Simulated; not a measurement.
# Sr4Pd4In2, a composed functional: a self-consistent calculation at fixed positions

Program: an electronic-structure code (development build), plane waves with its own PAW datasets. The cell is disordered. It was generated, and needn't be a real material.

## Input

Lengths are in Å, energies in eV and positions fractional. Keys for the starting density, mixing and convergence are left out.

```yaml
crystal:
  lattice:
    - [7.03444, 1.080794, 0.386981]
    - [1.176073, 6.226487, -0.849803]
    - [0.17172, -1.504418, 6.452599]
  atoms:
    - { symbol: Sr, position: [0.041301, 0.920452, 0.753393] }
    - { symbol: Sr, position: [0.018957, 0.63004, 0.228956] }
    - { symbol: Sr, position: [0.063958, 0.351443, 0.583429] }
    - { symbol: Sr, position: [0.619058, 0.7791, 0.630136] }
    - { symbol: Pd, position: [0.739603, 0.136253, 0.503732] }
    - { symbol: Pd, position: [0.672922, 0.931948, 0.095737] }
    - { symbol: Pd, position: [0.437881, 0.612096, 0.239321] }
    - { symbol: Pd, position: [0.804466, 0.293908, 0.191107] }
    - { symbol: In, position: [0.279596, 0.992926, 0.124143] }
    - { symbol: In, position: [0.413032, 0.388965, 0.821586] }
kpoints:
  mp_grid: { grid: [3, 3, 3], shift: [0.5, 0.0, 0.5] }
magnetization:
  spin_polarized: false
scf:
  occupations: { method: fermi_dirac }
  lower_state_search: "off"
hamiltonian:
  pseudopotentials: { kind: paw }
  xc:
    exchange: { pbe: { weight: 1.0, kappa: 0.96, mu: 0.1987 } }
    correlation: lda
basis:
  ecutwfc: 420
```

## Result

- Free energy: -53628.9652 eV per cell, -5362.8965 eV per atom (its zero depends on the PAW datasets)
- Energy extrapolated to zero smearing: -53628.8745 eV per cell
- Valence electrons: 138
- k-points at the start of the run: 14
- Spin: not polarised

Electrons near each atom are the smooth valence density's integral over a sphere (radii in Å: Sr 1.40, Pd 1.40, In 1.40). The spheres may overlap, only waves up to 11 Å⁻¹ are summed, and the values aren't ionic charges.

| Atom | Electrons |
|---|---|
| Sr 1 | 8.18 |
| Sr 2 | 8.18 |
| Sr 3 | 8.19 |
| Sr 4 | 8.15 |
| Pd 5 | 17.37 |
| Pd 6 | 17.28 |
| Pd 7 | 17.30 |
| Pd 8 | 17.31 |
| In 9 | 11.56 |
| In 10 | 11.54 |

Long-wave Fourier components of the smooth valence density, as its integral over the cell times exp(-iG·r), in electrons:

| h k l | d, Å | Re | Im |
|---|---|---|---|
| 1 0 0 | 6.644 | -12.7 | 22.3 |
| 0 0 1 | 6.123 | 5.90 | -28.0 |
| 0 1 0 | 5.598 | 9.32 | -6.32 |
| 1 1 0 | 5.328 | 18.8 | 5.79 |
| 0 1 -1 | 5.243 | -0.53 | 7.16 |
| 1 0 1 | 4.955 | 1.18 | -4.01 |
| 1 1 -1 | 4.551 | 8.64 | 8.09 |
| 1 0 -1 | 4.155 | -20.1 | -14.8 |
| 1 -1 1 | 3.785 | 16.1 | 14.8 |
| 1 -1 0 | 3.678 | -10.4 | 27.2 |
| 1 1 1 | 3.639 | -19.9 | -13.0 |
| 0 1 1 | 3.518 | 9.17 | 11.5 |
| 2 1 0 | 3.454 | -17.6 | -0.08 |
| 2 0 0 | 3.322 | -11.0 | 2.67 |

This state isn't known to be the ground state.
